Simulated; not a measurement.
# Ba2S6Sn, PBE: a self-consistent calculation at fixed positions

Program: an electronic-structure code (development build), plane waves with its own PAW datasets. The cell is a crystal's, with a point defect. It was generated, and needn't be a real material.

## Input

Lengths are in Å, energies in eV and positions fractional. Keys for the starting density, mixing and convergence are left out.

```yaml
crystal:
  lattice:
    - [7.027219, 0.047306, 0.005344]
    - [-3.472641, 5.839373, -0.151695]
    - [0.004569, -0.147123, 5.945502]
  atoms:
    - { symbol: Ba, position: [0.677625, 0.338705, 0.262903] }
    - { symbol: Ba, position: [0.326444, 0.668292, 0.739904] }
    - { symbol: S, position: [0.175148, 0.830161, 0.261319] }
    - { symbol: S, position: [0.355803, 0.165828, 0.731687] }
    - { symbol: S, position: [0.179347, 0.341992, 0.273223] }
    - { symbol: S, position: [0.836844, 0.161522, 0.76478] }
    - { symbol: S, position: [0.667059, 0.822635, 0.232902] }
    - { symbol: S, position: [0.82683, 0.680297, 0.756717] }
    - { symbol: Sn, position: [0.005005, 0.993922, 0.995124] }
kpoints:
  mp_grid: { grid: [3, 3, 3], shift: [0.0, 0.0, 0.0] }
magnetization:
  spin_polarized: false
scf:
  occupations: { method: fermi_dirac, width: 0.1248 }
  lower_state_search: "off"
hamiltonian:
  pseudopotentials: { kind: paw }
  xc: pbe
basis:
  ecutwfc: 420
```

## Result

- Free energy: -23341.6424 eV per cell, -2593.5158 eV per atom (its zero depends on the PAW datasets)
- Energy extrapolated to zero smearing: -23341.4039 eV per cell
- Valence electrons: 70
- k-points at the start of the run: 14
- Spin: not polarised

Electrons near each atom are the smooth valence density's integral over a sphere (radii in Å: Ba 1.40, S 1.32, Sn 1.40). The spheres may overlap, only waves up to 11 Å⁻¹ are summed, and the values aren't ionic charges.

| Atom | Electrons |
|---|---|
| Ba 1 | 7.29 |
| Ba 2 | 7.30 |
| S 3 | 5.11 |
| S 4 | 5.09 |
| S 5 | 5.10 |
| S 6 | 5.16 |
| S 7 | 5.14 |
| S 8 | 5.26 |
| Sn 9 | 12.42 |

Long-wave Fourier components of the smooth valence density, as its integral over the cell times exp(-iG·r), in electrons:

| h k l | d, Å | Re | Im |
|---|---|---|---|
| 1 0 0 | 6.063 | 9.01 | -0.14 |
| 1 -1 0 | 5.989 | 9.16 | -0.77 |
| 0 0 1 | 5.940 | 10.3 | 0.41 |
| 0 1 0 | 5.857 | 9.30 | 1.25 |
| 1 0 -1 | 4.295 | 8.21 | 1.48 |
| 0 1 -1 | 4.279 | 13.3 | -0.09 |
| 1 -1 1 | 4.277 | 7.94 | 0.36 |
| 1 0 1 | 4.192 | 12.6 | 1.71 |
| 1 -1 -1 | 4.161 | 12.7 | -0.16 |
| 0 1 1 | 4.070 | 8.30 | 2.66 |
| 2 -1 0 | 3.513 | 11.1 | 1.14 |
| 1 1 0 | 3.433 | 10.9 | 0.52 |
| 1 -2 0 | 3.393 | 10.7 | -1.80 |
| 2 0 0 | 3.031 | -3.88 | 0.29 |

This state isn't known to be the ground state.
